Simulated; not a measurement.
# Ca2Mg4Bi4, r2SCAN: a self-consistent calculation at fixed positions

Program: an electronic-structure code (development build), plane waves with its own PAW datasets. The cell is strained, with displaced atoms. It was generated, and needn't be a real material. It carries a charge of +1 e.

## Input

Lengths are in Å, energies in eV and positions fractional. Keys for the starting density, mixing and convergence are left out.

```yaml
crystal:
  lattice:
    - [7.154777, 3.963078, 0.037279]
    - [-2.457707, 4.089139, -0.027288]
    - [0.052292, -0.020847, 7.485472]
  atoms:
    - { symbol: Ca, position: [0.026037, 0.959686, 0.037217], spin: 0.1 }
    - { symbol: Ca, position: [0.506251, 0.522281, 0.028151], spin: 0.1 }
    - { symbol: Mg, position: [0.156459, 0.482741, 0.626541], spin: 0.1 }
    - { symbol: Mg, position: [0.660107, 0.966011, 0.625565], spin: 0.1 }
    - { symbol: Mg, position: [0.347087, 0.931304, 0.37549], spin: 0.1 }
    - { symbol: Mg, position: [0.832085, 0.512701, 0.350184], spin: 0.1 }
    - { symbol: Bi, position: [0.17052, 0.481824, 0.259322], spin: 0.1 }
    - { symbol: Bi, position: [0.625359, 1.9e-05, 0.292947], spin: 0.1 }
    - { symbol: Bi, position: [0.344427, 0.013772, 0.743742], spin: 0.1 }
    - { symbol: Bi, position: [0.832724, 0.481169, 0.705618], spin: 0.1 }
kpoints:
  mp_grid: { grid: [3, 4, 3], shift: [0.0, 0.5, 0.5] }
magnetization:
  spin_polarized: true
scf:
  occupations: { method: fermi_dirac, width: 0.0877 }
hamiltonian:
  pseudopotentials: { kind: paw }
  xc: r2scan
basis:
  ecutwfc: 500
total_charge: 1.0
```

## Result

- Free energy: -61004.8699 eV per cell, -6100.4870 eV per atom (its zero depends on the PAW datasets)
- Energy extrapolated to zero smearing: -61004.8210 eV per cell
- Valence electrons: 119
- k-points at the start of the run: 18
- Spin: collinear, with every site's spin moment under 0.01 μB

Electrons near each atom are the smooth valence density's integral over a sphere (radii in Å: Ca 1.40, Mg 1.40, Bi 1.40). The spheres may overlap, only waves up to 11 Å⁻¹ are summed, and the values aren't ionic charges.

| Atom | Electrons |
|---|---|
| Ca 1 | 8.28 |
| Ca 2 | 8.30 |
| Mg 3 | 8.91 |
| Mg 4 | 9.08 |
| Mg 5 | 9.20 |
| Mg 6 | 8.91 |
| Bi 7 | 13.13 |
| Bi 8 | 13.21 |
| Bi 9 | 13.03 |
| Bi 10 | 13.06 |

Long-wave Fourier components of the smooth valence density, as the integral over the cell of the density times exp(-iG·r), in electrons:

| h k l | d, Å | Re | Im |
|---|---|---|---|
| 1 0 0 | 8.174 | -4.65 | -2.31 |
| 0 0 1 | 7.485 | -16.4 | -4.35 |
| 1 0 1 | 5.545 | -0.42 | -3.44 |
| 1 0 -1 | 5.496 | 2.91 | -5.96 |
| 0 1 0 | 4.768 | -0.93 | 4.32 |
| 1 -1 0 | 4.183 | -26.5 | 0.81 |
| 2 0 0 | 4.087 | -14.9 | -3.60 |
| 1 1 0 | 4.056 | -27.0 | -5.01 |
| 0 1 -1 | 4.042 | -4.14 | -1.81 |
| 0 1 1 | 4.001 | 3.36 | 1.26 |
| 0 0 2 | 3.742 | -26.8 | -5.39 |
| 1 -1 1 | 3.674 | 39.4 | -4.35 |
| 1 -1 -1 | 3.629 | 14.1 | -5.16 |
| 2 0 1 | 3.600 | 8.06 | -6.17 |

This state isn't known to be the ground state.
